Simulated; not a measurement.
# Na4Mg2Sb2, a composed functional: a self-consistent calculation at fixed positions

Program: an electronic-structure code (development build), plane waves with its own PAW datasets. The cell is a known structure type with other elements put in, at an estimated volume. It was generated, and needn't be a real material.

## Input

Lengths are in Å, energies in eV and positions fractional. Keys for the starting density, mixing and convergence are left out.

```yaml
crystal:
  lattice:
    - [5.0906, 0.0, 0.0]
    - [-2.5453, 4.408593, 0.0]
    - [0.0, 0.0, 10.178982]
  atoms:
    - { symbol: Na, position: [0.3333, 0.6667, 0.5797] }
    - { symbol: Na, position: [0.6666, 0.3333, 0.0797] }
    - { symbol: Na, position: [0.3333, 0.6667, 0.9203] }
    - { symbol: Na, position: [0.6667, 0.3334, 0.4203] }
    - { symbol: Mg, position: [0.0, 0.0, 0.25] }
    - { symbol: Mg, position: [0.0, 0.0, 0.75] }
    - { symbol: Sb, position: [0.3333, 0.6667, 0.25] }
    - { symbol: Sb, position: [0.6666, 0.3333, 0.75] }
kpoints:
  mp_grid: { grid: [3, 3, 1], shift: [0, 0, 0] }
magnetization:
  spin_polarized: false
scf:
  occupations: { method: fermi_dirac }
hamiltonian:
  pseudopotentials: { kind: paw }
  xc:
    exchange: pbe
    correlation: pbe
    exx: { coeff: 0.435, omega: 0.117 }
basis:
  ecutwfc: 420
```

## Result

The hybrid ran on the mesh above. Its free energy and density were then corrected to a 4×4×2 mesh, by adding the change that a PBE run showed between the two meshes.

- Free energy: -22781.9539 eV per cell, -2847.7442 eV per atom (its zero depends on the PAW datasets)
- Valence electrons: 86
- k-points at the start of the run: 5
- Spin: not polarised

Electrons near each atom are the smooth valence density's integral over a sphere (radii in Å: Na 1.40, Mg 1.40, Sb 1.40). The spheres may overlap, only waves up to 11 Å⁻¹ are summed, and the values aren't ionic charges.

| Atom | Electrons |
|---|---|
| Na 1 | 8.23 |
| Na 2 | 8.23 |
| Na 3 | 8.23 |
| Na 4 | 8.23 |
| Mg 5 | 8.78 |
| Mg 6 | 8.78 |
| Sb 7 | 13.14 |
| Sb 8 | 13.14 |

Long-wave Fourier components of the smooth valence density, as its integral over the cell times exp(-iG·r), in electrons:

| h k l | d, Å | Re | Im |
|---|---|---|---|
| 0 0 2 | 5.090 | -24.7 | 0.00 |
| 0 1 0 | 4.409 | -10.3 | 0.00 |
| 1 0 0 | 4.409 | -10.3 | -0.01 |
| 1 -1 0 | 4.409 | -10.3 | -0.01 |
| 0 1 1 | 4.045 | 6.87 | 0.00 |
| 0 1 -1 | 4.045 | -6.87 | 0.00 |
| 1 0 1 | 4.045 | -6.87 | -0.01 |
| 1 0 -1 | 4.045 | 6.86 | 0.00 |
| 1 -1 1 | 4.045 | 6.87 | 0.00 |
| 1 -1 -1 | 4.045 | -6.87 | 0.00 |
| 0 1 2 | 3.332 | -12.4 | 0.00 |
| 0 1 -2 | 3.332 | -12.4 | 0.00 |
| 1 0 2 | 3.332 | -12.4 | 0.01 |
| 1 0 -2 | 3.332 | -12.4 | 0.00 |

This state isn't known to be the ground state.
